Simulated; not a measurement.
# Li3Ge2, r2SCAN: a self-consistent calculation at fixed positions

Program: an electronic-structure code (development build), plane waves with its own PAW datasets. The cell is a known structure type with other elements put in, then strained and with its atoms displaced. It was generated, and needn't be a real material.

## Input

Lengths are in Å, energies in eV and positions fractional. Keys for the starting density, mixing and convergence are left out.

```yaml
crystal:
  lattice:
    - [4.505148, -0.074718, 0.035819]
    - [-2.317282, 3.842996, -0.018805]
    - [-2.237077, 1.304835, 4.510445]
  atoms:
    - { symbol: Li, position: [0.99771, 0.979005, 0.986561] }
    - { symbol: Li, position: [0.429099, 0.534215, 0.232234] }
    - { symbol: Li, position: [0.600087, 0.380806, 0.784922] }
    - { symbol: Ge, position: [0.776503, 0.173668, 0.381925] }
    - { symbol: Ge, position: [0.248216, 0.776386, 0.643256] }
kpoints:
  mp_grid: { grid: [5, 5, 4], shift: [0.5, 0.0, 0.5] }
magnetization:
  spin_polarized: false
scf:
  occupations: { method: fermi_dirac, width: 0.0697 }
  lower_state_search: "off"
hamiltonian:
  pseudopotentials: { kind: paw }
  xc: r2scan
basis:
  ecutwfc: 500
```

## Result

- Free energy: -9221.9942 eV per cell, -1844.3988 eV per atom (its zero depends on the PAW datasets)
- Energy extrapolated to zero smearing: -9221.9754 eV per cell
- Valence electrons: 37
- k-points at the start of the run: 50
- Spin: not polarised

Electrons near each atom are the smooth valence density's integral over a sphere (radii in Å: Li 1.40, Ge 1.40). The spheres may overlap, only waves up to 11 Å⁻¹ are summed, and the values aren't ionic charges.

| Atom | Electrons |
|---|---|
| Li 1 | 2.65 |
| Li 2 | 2.85 |
| Li 3 | 2.86 |
| Ge 4 | 12.90 |
| Ge 5 | 12.90 |

Long-wave Fourier components of the smooth valence density, as its integral over the cell times exp(-iG·r), in electrons:

| h k l | d, Å | Re | Im |
|---|---|---|---|
| 0 0 1 | 4.528 | -12.8 | 1.42 |
| 1 -1 -1 | 3.764 | 6.16 | -0.59 |
| 1 0 0 | 3.690 | 0.38 | 0.21 |
| 0 1 0 | 3.663 | 5.25 | 0.36 |
| 1 -1 0 | 3.425 | -14.6 | 3.45 |
| 0 1 1 | 3.319 | -15.6 | -0.77 |
| 1 0 -1 | 3.310 | -12.9 | -0.21 |
| 1 0 1 | 2.555 | 11.0 | -1.34 |
| 1 -1 -2 | 2.553 | 7.16 | -0.44 |
| 0 1 -1 | 2.534 | 7.79 | 1.38 |
| 0 0 2 | 2.264 | -2.61 | 0.76 |
| 2 -1 -1 | 2.251 | 19.5 | -5.07 |
| 1 -1 1 | 2.250 | 18.0 | -5.69 |
| 1 -2 -1 | 2.242 | 19.1 | -7.03 |

This state isn't known to be the ground state.
